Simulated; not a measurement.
# In2Te4K2, r2SCAN: a self-consistent calculation at fixed positions

Program: an electronic-structure code (development build), plane waves with its own PAW datasets. The cell matches entry 7222840 of the Crystallography Open Database, at 1.015 times its volume per atom.

## Input

Lengths are in Å, energies in eV and positions fractional. Keys for the starting density, mixing and convergence are left out.

```yaml
crystal:
  lattice:
    - [-4.281502, 4.281502, 3.71365]
    - [4.281502, -4.281502, 3.71365]
    - [4.281502, 4.281502, -3.71365]
  atoms:
    - { symbol: In, position: [0.75, 0.25, 0.5] }
    - { symbol: In, position: [0.25, 0.75, 0.5] }
    - { symbol: Te, position: [0.677, 0.177, 0.854] }
    - { symbol: Te, position: [0.177, 0.323, 0.5] }
    - { symbol: Te, position: [0.323, 0.823, 0.146] }
    - { symbol: Te, position: [0.823, 0.677, 0.5] }
    - { symbol: K, position: [0.25, 0.25, 0.0] }
    - { symbol: K, position: [0.75, 0.75, 0.0] }
kpoints:
  mp_grid: { grid: [3, 3, 3], shift: [0.0, 0.0, 0.0] }
magnetization:
  spin_polarized: false
scf:
  occupations: { method: fermi_dirac }
  lower_state_search: "off"
hamiltonian:
  pseudopotentials: { kind: paw }
  xc: r2scan
basis:
  ecutwfc: 500
```

## Result

- Free energy: -42294.9975 eV per cell, -5286.8747 eV per atom (its zero depends on the PAW datasets)
- Energy extrapolated to zero smearing: -42294.9974 eV per cell
- Valence electrons: 108
- k-points at the start of the run: 6
- Spin: not polarised

Electrons near each atom are the smooth valence density's integral over a sphere (radii in Å: In 1.40, Te 1.40, K 1.40). The spheres may overlap, only waves up to 11 Å⁻¹ are summed, and the values aren't ionic charges.

| Atom | Electrons |
|---|---|
| In 1 | 11.39 |
| In 2 | 11.39 |
| Te 3 | 14.15 |
| Te 4 | 14.15 |
| Te 5 | 14.15 |
| Te 6 | 14.15 |
| K 7 | 7.82 |
| K 8 | 7.82 |

Long-wave Fourier components of the smooth valence density, as its integral over the cell times exp(-iG·r), in electrons:

| h k l | d, Å | Re | Im |
|---|---|---|---|
| 0 0 1 | 6.055 | -18.0 | 0.00 |
| 1 -1 0 | 6.055 | -18.0 | 0.00 |
| 1 -1 -1 | 4.282 | 2.73 | 0.00 |
| 1 -1 1 | 4.282 | 2.73 | 0.00 |
| 1 1 -1 | 3.714 | 15.2 | 0.00 |
| 0 1 1 | 3.404 | 29.7 | 0.00 |
| 0 1 -2 | 3.404 | -29.7 | 0.00 |
| 1 0 -2 | 3.404 | 29.7 | 0.00 |
| 1 -2 0 | 3.404 | -29.7 | 0.00 |
| 1 -2 1 | 3.404 | 29.7 | 0.00 |
| 2 -1 0 | 3.404 | 29.7 | 0.00 |
| 2 -1 -1 | 3.404 | -29.7 | 0.00 |
| 1 0 1 | 3.404 | -29.7 | 0.00 |
| 1 1 -2 | 3.166 | -2.53 | 0.00 |

This state isn't known to be the ground state.
